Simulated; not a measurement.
# Si4S4Zr4, PBE: a self-consistent calculation at fixed positions

Program: an electronic-structure code (development build), plane waves with its own PAW datasets. The cell is disordered. It was generated, and needn't be a real material.

## Input

Lengths are in Å, energies in eV and positions fractional. Keys for the starting density, mixing and convergence are left out.

```yaml
crystal:
  lattice:
    - [4.539163, -0.711496, -0.951661]
    - [-0.801085, 6.478505, -0.539088]
    - [0.625938, -0.40037, 7.042513]
  atoms:
    - { symbol: Si, position: [0.57837, 0.208305, 0.010724] }
    - { symbol: Si, position: [0.206965, 0.604657, 0.511834] }
    - { symbol: Si, position: [0.959573, 0.31733, 0.814885] }
    - { symbol: Si, position: [0.319968, 0.095997, 0.255533] }
    - { symbol: S, position: [0.504654, 0.552111, 0.015529] }
    - { symbol: S, position: [0.041503, 0.660398, 0.144298] }
    - { symbol: S, position: [0.132588, 0.342281, 0.130652] }
    - { symbol: S, position: [0.686887, 0.540973, 0.733731] }
    - { symbol: Zr, position: [0.883305, 0.209901, 0.426482] }
    - { symbol: Zr, position: [0.35698, 0.030705, 0.636518] }
    - { symbol: Zr, position: [0.734291, 0.73479, 0.425633] }
    - { symbol: Zr, position: [0.920016, 0.938466, 0.931487] }
kpoints:
  mp_grid: { grid: [4, 3, 3], shift: [0.5, 0.5, 0.5] }
magnetization:
  spin_polarized: false
scf:
  occupations: { method: fermi_dirac }
  lower_state_search: "off"
hamiltonian:
  pseudopotentials: { kind: paw }
  xc: pbe
basis:
  ecutwfc: 420
```

## Result

- Free energy: -22884.5304 eV per cell, -1907.0442 eV per atom (its zero depends on the PAW datasets)
- Energy extrapolated to zero smearing: -22884.3934 eV per cell
- Valence electrons: 88
- k-points at the start of the run: 18
- Spin: not polarised

Electrons near each atom are the smooth valence density's integral over a sphere (radii in Å: Si 1.40, S 1.32, Zr 1.40). The spheres may overlap, only waves up to 11 Å⁻¹ are summed, and the values aren't ionic charges.

| Atom | Electrons |
|---|---|
| Si 1 | 3.75 |
| Si 2 | 3.50 |
| Si 3 | 3.74 |
| Si 4 | 3.72 |
| S 5 | 5.61 |
| S 6 | 5.55 |
| S 7 | 5.92 |
| S 8 | 5.54 |
| Zr 9 | 10.30 |
| Zr 10 | 10.15 |
| Zr 11 | 10.16 |
| Zr 12 | 10.17 |

Long-wave Fourier components of the smooth valence density, as its integral over the cell times exp(-iG·r), in electrons:

| h k l | d, Å | Re | Im |
|---|---|---|---|
| 0 0 1 | 6.922 | -3.58 | -0.56 |
| 0 1 0 | 6.233 | 5.52 | -0.46 |
| 0 1 -1 | 5.120 | -3.80 | -5.94 |
| 1 0 0 | 4.489 | 8.56 | 8.62 |
| 0 1 1 | 4.261 | -4.03 | 6.29 |
| 1 -1 0 | 4.229 | 8.70 | -0.61 |
| 1 0 -1 | 4.057 | 3.07 | 2.25 |
| 1 -1 -1 | 3.639 | -0.60 | -1.01 |
| 1 -1 1 | 3.579 | 14.5 | 0.12 |
| 1 0 1 | 3.530 | 4.38 | -9.30 |
| 0 0 2 | 3.461 | 11.4 | 2.74 |
| 0 1 -2 | 3.292 | 4.69 | -0.24 |
| 1 1 0 | 3.247 | -2.89 | -5.00 |
| 1 1 -1 | 3.203 | 3.57 | 9.43 |

This state isn't known to be the ground state.
